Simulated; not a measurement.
# Hf2Zn4, PBE: a self-consistent calculation at fixed positions

Program: an electronic-structure code (development build), plane waves with its own PAW datasets. The cell is strained, with displaced atoms. It was generated, and needn't be a real material.

## Input

Lengths are in Å, energies in eV and positions fractional. Keys for the starting density, mixing and convergence are left out.

```yaml
crystal:
  lattice:
    - [-0.036119, 3.591621, 3.60662]
    - [3.529508, -0.019506, 3.590008]
    - [3.528284, 3.573785, -0.018282]
  atoms:
    - { symbol: Hf, position: [0.98089, 0.98023, 0.008863] }
    - { symbol: Hf, position: [0.242958, 0.187104, 0.273139] }
    - { symbol: Zn, position: [0.645841, 0.656935, 0.604788] }
    - { symbol: Zn, position: [0.108105, 0.637029, 0.597015] }
    - { symbol: Zn, position: [0.594627, 0.598162, 0.148054] }
    - { symbol: Zn, position: [0.620125, 0.140478, 0.596701] }
kpoints:
  mp_grid: { grid: [4, 4, 4], shift: [0.5, 0.0, 0.0] }
magnetization:
  spin_polarized: false
scf:
  occupations: { method: fermi_dirac, width: 0.0635 }
  lower_state_search: "off"
hamiltonian:
  pseudopotentials: { kind: paw }
  xc: pbe
basis:
  ecutwfc: 420
```

## Result

- Free energy: -44718.9428 eV per cell, -7453.1571 eV per atom (its zero depends on the PAW datasets)
- Energy extrapolated to zero smearing: -44718.8941 eV per cell
- Valence electrons: 100
- k-points at the start of the run: 32
- Spin: not polarised

Electrons near each atom are the smooth valence density's integral over a sphere (radii in Å: Hf 1.40, Zn 1.40). The spheres may overlap, only waves up to 11 Å⁻¹ are summed, and the values aren't ionic charges.

| Atom | Electrons |
|---|---|
| Hf 1 | 24.03 |
| Hf 2 | 24.06 |
| Zn 3 | 11.77 |
| Zn 4 | 11.80 |
| Zn 5 | 11.74 |
| Zn 6 | 11.77 |

Long-wave Fourier components of the smooth valence density, as its integral over the cell times exp(-iG·r), in electrons:

| h k l | d, Å | Re | Im |
|---|---|---|---|
| 1 0 0 | 4.163 | 7.85 | -4.35 |
| 0 1 0 | 4.138 | 14.9 | -2.78 |
| 0 0 1 | 4.136 | -0.38 | -12.3 |
| 1 1 1 | 4.107 | 5.69 | 4.88 |
| 1 1 0 | 3.607 | 1.85 | -2.49 |
| 1 0 1 | 3.592 | -1.07 | 3.06 |
| 0 1 1 | 3.547 | -0.16 | -3.43 |
| 0 1 -1 | 2.546 | 28.2 | 6.04 |
| 2 1 1 | 2.545 | 29.2 | 14.0 |
| 1 0 -1 | 2.542 | 30.2 | 0.54 |
| 1 -1 0 | 2.537 | 29.8 | -6.99 |
| 1 2 1 | 2.517 | 26.1 | 21.1 |
| 1 1 2 | 2.511 | 29.2 | 9.26 |
| 2 1 0 | 2.179 | 13.4 | 26.0 |

This state isn't known to be the ground state.
